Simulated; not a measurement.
# Co2F4, r2SCAN: a self-consistent calculation at fixed positions

Program: an electronic-structure code (development build), plane waves with its own PAW datasets. The cell is a known structure type with other elements put in, at an estimated volume. It was generated, and needn't be a real material.

## Input

Lengths are in Å, energies in eV and positions fractional. Keys for the starting density, mixing and convergence are left out.

```yaml
crystal:
  lattice:
    - [4.486928, 0.0, 0.0]
    - [0.0, 5.029101, 0.0]
    - [0.0, 0.0, 2.459549]
  atoms:
    - { symbol: Co, position: [0.0, 0.0, 0.0] }
    - { symbol: Co, position: [0.5, 0.5, 0.5] }
    - { symbol: F, position: [0.188, 0.357, 0.0] }
    - { symbol: F, position: [0.812, 0.643, 0.0] }
    - { symbol: F, position: [0.688, 0.143, 0.5] }
    - { symbol: F, position: [0.312, 0.857, 0.5] }
kpoints:
  mp_grid: { grid: [4, 4, 7], shift: [0.5, 0.5, 0.5] }
magnetization:
  spin_polarized: false
scf:
  occupations: { method: fermi_dirac, width: 0.0595 }
  lower_state_search: "off"
hamiltonian:
  pseudopotentials: { kind: paw }
  xc: r2scan
basis:
  ecutwfc: 500
```

## Result

- Free energy: -13498.8401 eV per cell, -2249.8067 eV per atom (its zero depends on the PAW datasets)
- Energy extrapolated to zero smearing: -13498.7937 eV per cell
- Valence electrons: 62
- k-points at the start of the run: 16
- Spin: not polarised

Electrons near each atom are the smooth valence density's integral over a sphere (radii in Å: Co 1.39, F 0.96). The spheres may overlap, only waves up to 11 Å⁻¹ are summed, and the values aren't ionic charges.

| Atom | Electrons |
|---|---|
| Co 1 | 17.00 |
| Co 2 | 17.00 |
| F 3 | 6.76 |
| F 4 | 6.76 |
| F 5 | 6.76 |
| F 6 | 6.76 |

Long-wave Fourier components of the smooth valence density, as the integral over the cell of the density times exp(-iG·r), in electrons:

| h k l | d, Å | Re | Im |
|---|---|---|---|
| 1 1 0 | 3.348 | 20.8 | 0.00 |
| 1 -1 0 | 3.348 | 20.8 | 0.00 |
| 0 2 0 | 2.515 | 18.4 | 0.00 |
| 2 0 0 | 2.244 | 8.48 | 0.00 |
| 0 1 1 | 2.209 | 9.83 | 0.00 |
| 0 1 -1 | 2.209 | 9.83 | 0.00 |
| 1 2 0 | 2.194 | 15.7 | 0.00 |
| 1 -2 0 | 2.194 | -15.7 | 0.00 |
| 1 0 1 | 2.157 | 26.9 | 0.00 |
| 1 0 -1 | 2.157 | 26.9 | 0.00 |
| 2 1 0 | 2.049 | -8.98 | 0.00 |
| 2 -1 0 | 2.049 | 8.98 | 0.00 |
| 1 1 1 | 1.982 | -11.4 | 0.00 |
| 1 1 -1 | 1.982 | -11.4 | 0.00 |

This state isn't known to be the ground state. Spin polarisation was switched off, and a magnetic state may lie much lower.
